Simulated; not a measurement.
# BaTiO3, a composed functional: a self-consistent calculation at fixed positions

Program: an electronic-structure code (development build), plane waves with its own PAW datasets. The cell matches entry 2100860 of the Crystallography Open Database, at 1.024 times its volume per atom.

## Input

Lengths are in Å, energies in eV and positions fractional. Keys for the starting density, mixing and convergence are left out.

```yaml
crystal:
  lattice:
    - [4.03182626, 0.0, 0.0]
    - [0.0, 4.03182626, 0.0]
    - [0.0, 0.0, 4.05017199]
  atoms:
    - { symbol: Ba, position: [0.0, 0.0, 0.0] }
    - { symbol: Ti, position: [0.5, 0.5, 0.5] }
    - { symbol: O, position: [0.5, 0.5, 0.0] }
    - { symbol: O, position: [0.5, 0.0, 0.5] }
    - { symbol: O, position: [0.0, 0.5, 0.5] }
kpoints:
  mp_grid: { grid: [5, 5, 5], shift: [0.0, 0.0, 0.5] }
magnetization:
  spin_polarized: false
scf:
  occupations: { method: methfessel_paxton, width: 0.0219 }
  lower_state_search: "off"
hamiltonian:
  pseudopotentials: { kind: paw }
  xc:
    exchange: { pbe: { weight: 1.0, kappa: 0.893, mu: 0.1612 } }
    correlation: pbe
basis:
  ecutwfc: 420
```

## Result

- Free energy: -10071.7930 eV per cell, -2014.3586 eV per atom (its zero depends on the PAW datasets)
- Energy extrapolated to zero smearing: -10071.7930 eV per cell
- Valence electrons: 40
- k-points at the start of the run: 18
- Spin: not polarised

Electrons near each atom are the smooth valence density's integral over a sphere (radii in Å: Ba 1.40, Ti 1.40, O 0.95). The spheres may overlap, only waves up to 11 Å⁻¹ are summed, and the values aren't ionic charges.

| Atom | Electrons |
|---|---|
| Ba 1 | 7.43 |
| Ti 2 | 11.55 |
| O 3 | 5.67 |
| O 4 | 5.67 |
| O 5 | 5.67 |

Long-wave Fourier components of the smooth valence density, as its integral over the cell times exp(-iG·r), in electrons:

| h k l | d, Å | Re | Im |
|---|---|---|---|
| 0 0 1 | 4.050 | -8.52 | 0.00 |
| 0 1 0 | 4.032 | -8.51 | 0.00 |
| 1 0 0 | 4.032 | -8.51 | 0.00 |
| 0 1 1 | 2.857 | 5.62 | 0.00 |
| 0 1 -1 | 2.857 | 5.62 | 0.00 |
| 1 0 1 | 2.857 | 5.62 | 0.00 |
| 1 0 -1 | 2.857 | 5.62 | 0.00 |
| 1 1 0 | 2.851 | 5.60 | 0.00 |
| 1 -1 0 | 2.851 | 5.60 | 0.00 |
| 1 1 1 | 2.331 | 7.09 | 0.00 |
| 1 1 -1 | 2.331 | 7.09 | 0.00 |
| 1 -1 1 | 2.331 | 7.09 | 0.00 |
| 1 -1 -1 | 2.331 | 7.09 | 0.00 |
| 0 0 2 | 2.025 | 15.0 | 0.00 |

This state isn't known to be the ground state.
